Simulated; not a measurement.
# Na2F2, HSE06: a self-consistent calculation at fixed positions

Program: an electronic-structure code (development build), plane waves with its own PAW datasets. The cell is strained, with displaced atoms. It was generated, and needn't be a real material.

## Input

Lengths are in Å, energies in eV and positions fractional. Keys for the starting density, mixing and convergence are left out.

```yaml
crystal:
  lattice:
    - [-2.362636, -0.035409, 2.324699]
    - [2.315904, 0.002895, 2.277967]
    - [0.038305, 4.707694, -0.032514]
  atoms:
    - { symbol: Na, position: [0.993245, 0.987834, 0.991619] }
    - { symbol: Na, position: [0.493036, 0.513212, 0.507928] }
    - { symbol: F, position: [0.011358, 0.993576, 0.51001] }
    - { symbol: F, position: [0.50574, 0.500973, 0.006447] }
kpoints:
  mp_grid: { grid: [3, 4, 2], shift: [0, 0, 0] }
magnetization:
  spin_polarized: false
scf:
  occupations: { method: fermi_dirac }
hamiltonian:
  pseudopotentials: { kind: paw }
  xc: hse06
basis:
  ecutwfc: 420
```

## Result

The hybrid ran on the mesh above. Its free energy and density were then corrected to a 5×6×4 mesh, by adding the change that a PBE run showed between the two meshes.

- Free energy: -4594.8414 eV per cell, -1148.7103 eV per atom (its zero depends on the PAW datasets)
- Valence electrons: 32
- k-points at the start of the run: 14
- Spin: not polarised

Electrons near each atom are the smooth valence density's integral over a sphere (radii in Å: Na 1.40, F 0.96). The spheres may overlap, only waves up to 11 Å⁻¹ are summed, and the values aren't ionic charges.

| Atom | Electrons |
|---|---|
| Na 1 | 8.42 |
| Na 2 | 8.42 |
| F 3 | 6.76 |
| F 4 | 6.76 |

Long-wave Fourier components of the smooth valence density, as its integral over the cell times exp(-iG·r), in electrons:

| h k l | d, Å | Re | Im |
|---|---|---|---|
| 0 0 1 | 4.707 | 0.01 | 0.93 |
| 1 0 0 | 3.313 | -0.01 | -0.22 |
| 0 1 0 | 3.248 | 0.00 | 1.37 |
| 1 0 -1 | 2.737 | 2.22 | 0.56 |
| 1 0 1 | 2.683 | 2.32 | 1.67 |
| 0 1 1 | 2.675 | 2.19 | 0.34 |
| 0 1 -1 | 2.671 | 2.32 | -0.78 |
| 0 0 2 | 2.353 | 21.3 | -0.94 |
| 1 -1 0 | 2.339 | 21.2 | -0.12 |
| 1 1 0 | 2.301 | 21.0 | 0.12 |
| 1 -1 -1 | 2.108 | 0.07 | -1.21 |
| 1 -1 1 | 2.081 | 0.07 | 0.12 |
| 1 1 -1 | 2.078 | -0.01 | 0.16 |
| 1 1 1 | 2.056 | -0.06 | 1.47 |

This state isn't known to be the ground state.
